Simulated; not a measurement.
# Pt3K, a composed functional: a self-consistent calculation at fixed positions

Program: an electronic-structure code (development build), plane waves with its own PAW datasets. The cell is a known structure type with other elements put in, then strained and with its atoms displaced. It was generated, and needn't be a real material.

## Input

Lengths are in Å, energies in eV and positions fractional. Keys for the starting density, mixing and convergence are left out.

```yaml
crystal:
  lattice:
    - [4.564424, -0.031269, -0.039338]
    - [-0.031269, 4.200067, -0.072335]
    - [-0.039338, -0.072335, 4.565468]
  atoms:
    - { symbol: Pt, position: [0.990311, 0.470652, 0.48236] }
    - { symbol: Pt, position: [0.568271, 0.053136, 0.460588] }
    - { symbol: Pt, position: [0.535589, 0.508457, 0.947789] }
    - { symbol: K, position: [0.982969, 0.051918, 0.015493] }
kpoints:
  mp_grid: { grid: [4, 4, 4], shift: [0.5, 0.5, 0.5] }
magnetization:
  spin_polarized: false
scf:
  occupations: { method: fermi_dirac }
  lower_state_search: "off"
hamiltonian:
  pseudopotentials: { kind: paw }
  xc: { exchange: r2scan, correlation: pbesol }
basis:
  ecutwfc: 500
```

## Result

- Free energy: -39193.7616 eV per cell, -9798.4404 eV per atom (its zero depends on the PAW datasets)
- Energy extrapolated to zero smearing: -39193.6868 eV per cell
- Valence electrons: 63
- k-points at the start of the run: 32
- Spin: not polarised

Electrons near each atom are the smooth valence density's integral over a sphere (radii in Å: Pt 1.40, K 1.40). The spheres may overlap, only waves up to 11 Å⁻¹ are summed, and the values aren't ionic charges.

| Atom | Electrons |
|---|---|
| Pt 1 | 16.76 |
| Pt 2 | 16.74 |
| Pt 3 | 16.69 |
| K 4 | 8.09 |

Long-wave Fourier components of the smooth valence density, as its integral over the cell times exp(-iG·r), in electrons:

| h k l | d, Å | Re | Im |
|---|---|---|---|
| 1 0 0 | 4.564 | -5.98 | 10.8 |
| 0 0 1 | 4.563 | -7.80 | -1.11 |
| 0 1 0 | 4.198 | -8.18 | -8.41 |
| 1 0 -1 | 3.256 | -7.24 | 0.47 |
| 1 0 1 | 3.199 | -6.14 | -5.24 |
| 0 1 -1 | 3.142 | -3.54 | 10.1 |
| 1 -1 0 | 3.112 | -6.52 | 2.68 |
| 1 1 0 | 3.067 | -3.11 | 0.82 |
| 0 1 1 | 3.039 | -6.39 | -0.89 |
| 1 1 -1 | 2.589 | 26.2 | -12.5 |
| 1 -1 1 | 2.587 | 31.7 | 4.16 |
| 1 -1 -1 | 2.556 | 29.3 | -7.48 |
| 1 1 1 | 2.504 | 29.1 | -2.12 |
| 2 0 0 | 2.282 | 23.8 | -7.59 |

This state isn't known to be the ground state.
